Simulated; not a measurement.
# Eu4Si2S8, PBE: a self-consistent calculation at fixed positions

Program: an electronic-structure code (development build), plane waves with its own PAW datasets. The cell matches entry 2200377 of the Crystallography Open Database, at 1.004 times its volume per atom.

## Input

Lengths are in Å, energies in eV and positions fractional. Keys for the starting density, mixing and convergence are left out.

```yaml
crystal:
  lattice:
    - [6.533388, 0.0, 0.0]
    - [0.0, 6.600484, 0.0]
    - [-2.578655, 0.0, 7.8017]
  atoms:
    - { symbol: Eu, position: [0.71526, 0.25, 0.04825] }
    - { symbol: Eu, position: [0.28474, 0.75, 0.95175] }
    - { symbol: Eu, position: [0.77759, 0.25, 0.57195] }
    - { symbol: Eu, position: [0.22241, 0.75, 0.42805] }
    - { symbol: Si, position: [0.2807, 0.25, 0.204] }
    - { symbol: Si, position: [0.7193, 0.75, 0.796] }
    - { symbol: S, position: [0.114, 0.25, 0.9362] }
    - { symbol: S, position: [0.886, 0.75, 0.0638] }
    - { symbol: S, position: [0.0833, 0.25, 0.3663] }
    - { symbol: S, position: [0.9167, 0.75, 0.6337] }
    - { symbol: S, position: [0.4948, 0.999, 0.26449] }
    - { symbol: S, position: [0.5052, 0.499, 0.73551] }
    - { symbol: S, position: [0.5052, 0.001, 0.73551] }
    - { symbol: S, position: [0.4948, 0.501, 0.26449] }
kpoints:
  mp_grid: { grid: [3, 3, 3], shift: [0.0, 0.5, 0.5] }
magnetization:
  spin_polarized: false
scf:
  occupations: { method: fermi_dirac }
  lower_state_search: "off"
hamiltonian:
  pseudopotentials: { kind: paw }
  xc: pbe
basis:
  ecutwfc: 420
```

## Result

- Free energy: -43547.5099 eV per cell, -3110.5364 eV per atom (its zero depends on the PAW datasets)
- Energy extrapolated to zero smearing: -43545.7257 eV per cell
- Valence electrons: 124
- k-points at the start of the run: 10
- Spin: not polarised

Electrons near each atom are the smooth valence density's integral over a sphere (radii in Å: Eu 1.40, Si 1.40, S 1.32). The spheres may overlap, only waves up to 11 Å⁻¹ are summed, and the values aren't ionic charges.

| Atom | Electrons |
|---|---|
| Eu 1 | 14.72 |
| Eu 2 | 14.72 |
| Eu 3 | 14.70 |
| Eu 4 | 14.70 |
| Si 5 | 4.17 |
| Si 6 | 4.17 |
| S 7 | 5.41 |
| S 8 | 5.41 |
| S 9 | 5.44 |
| S 10 | 5.44 |
| S 11 | 5.46 |
| S 12 | 5.46 |
| S 13 | 5.46 |
| S 14 | 5.46 |

Long-wave Fourier components of the smooth valence density, as its integral over the cell times exp(-iG·r), in electrons:

| h k l | d, Å | Re | Im |
|---|---|---|---|
| 0 0 1 | 7.802 | 4.36 | 0.00 |
| 1 0 0 | 6.203 | -6.22 | 0.00 |
| 1 0 -1 | 5.827 | 3.33 | 0.00 |
| 0 1 1 | 5.039 | -4.18 | 0.00 |
| 0 1 -1 | 5.039 | 4.18 | 0.00 |
| 1 1 0 | 4.520 | 35.8 | 0.00 |
| 1 -1 0 | 4.520 | -35.8 | 0.00 |
| 1 1 -1 | 4.369 | -3.43 | 0.00 |
| 1 -1 -1 | 4.369 | 3.43 | 0.00 |
| 1 0 1 | 4.249 | -15.2 | 0.00 |
| 0 0 2 | 3.901 | 20.4 | 0.00 |
| 1 0 -2 | 3.899 | -19.7 | 0.00 |
| 1 1 1 | 3.573 | -0.54 | 0.00 |
| 1 -1 1 | 3.573 | 0.54 | 0.00 |

This state isn't known to be the ground state.
